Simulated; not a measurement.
# O7Zn2V2, a composed functional: a self-consistent calculation at fixed positions

Program: an electronic-structure code (development build), plane waves with its own PAW datasets. The cell is strained, with displaced atoms. It was generated, and needn't be a real material.

## Input

Lengths are in Å, energies in eV and positions fractional. Keys for the starting density, mixing and convergence are left out.

```yaml
crystal:
  lattice:
    - [3.46359956, 4.15357713, 0.01572693]
    - [3.53744125, -4.21423312, -0.00025854]
    - [1.58281997, -0.02285756, -4.81842775]
  atoms:
    - { symbol: O, position: [0.41431014, 0.40569984, 0.7983121] }
    - { symbol: O, position: [0.59970046, 0.60250442, 0.20148921] }
    - { symbol: O, position: [0.37122101, 0.07044953, 0.30607711] }
    - { symbol: O, position: [0.93128803, 0.63023294, 0.71493406] }
    - { symbol: O, position: [0.63480204, 0.92878504, 0.69922166] }
    - { symbol: O, position: [0.05955605, 0.3729792, 0.28552833] }
    - { symbol: Zn, position: [0.31608862, 0.68541295, 0.50134842] }
    - { symbol: Zn, position: [0.69304339, 0.31850867, 0.50262542] }
    - { symbol: V, position: [0.22494089, 0.22581488, 0.08779137], spin: 2.0 }
    - { symbol: V, position: [0.78183089, 0.77791862, 0.90531293], spin: 2.0 }
    - { symbol: O, position: [0.00815081, 0.00597646, 0.00595766] }
kpoints:
  mp_grid: { grid: [4, 4, 4], shift: [0.0, 0.0, 0.5] }
magnetization:
  spin_polarized: true
scf:
  occupations: { method: fermi_dirac }
hamiltonian:
  pseudopotentials: { kind: paw }
  xc: { exchange: r2scan, correlation: pbesol }
basis:
  ecutwfc: 500
```

## Result

- Free energy: -16497.1084 eV per cell, -1499.7371 eV per atom (its zero depends on the PAW datasets)
- Energy extrapolated to zero smearing: -16497.1084 eV per cell
- Valence electrons: 92
- k-points at the start of the run: 32
- Spin: collinear, with every site's spin moment under 0.01 μB

Electrons near each atom are the smooth valence density's integral over a sphere (radii in Å: O 0.95, Zn 1.40, V 1.40). The spheres may overlap, only waves up to 11 Å⁻¹ are summed, and the values aren't ionic charges.

| Atom | Electrons |
|---|---|
| O 1 | 5.87 |
| O 2 | 5.86 |
| O 3 | 5.78 |
| O 4 | 5.88 |
| O 5 | 5.83 |
| O 6 | 5.82 |
| Zn 7 | 11.08 |
| Zn 8 | 11.15 |
| V 9 | 15.50 |
| V 10 | 15.64 |
| O 11 | 5.84 |

Long-wave Fourier components of the smooth valence density, as the integral over the cell of the density times exp(-iG·r), in electrons:

| h k l | d, Å | Re | Im |
|---|---|---|---|
| 0 1 0 | 5.248 | -5.94 | 0.17 |
| 1 0 0 | 5.170 | -4.92 | 0.69 |
| 0 0 1 | 4.822 | 0.09 | 0.43 |
| 1 -1 0 | 4.183 | 15.3 | -0.31 |
| 0 1 1 | 4.089 | -4.65 | -0.56 |
| 1 0 1 | 4.039 | -3.30 | -0.88 |
| 1 1 0 | 3.328 | -8.39 | -0.89 |
| 1 1 1 | 3.250 | -38.9 | 1.00 |
| 0 1 -1 | 3.181 | 24.5 | -0.22 |
| 1 0 -1 | 3.170 | 25.7 | -0.29 |
| 1 -1 -1 | 3.166 | 34.4 | -0.79 |
| 1 -1 1 | 3.154 | 35.5 | 0.19 |
| 0 2 0 | 2.624 | -12.9 | 0.17 |
| 0 2 1 | 2.589 | -5.91 | -0.59 |

This state isn't known to be the ground state.
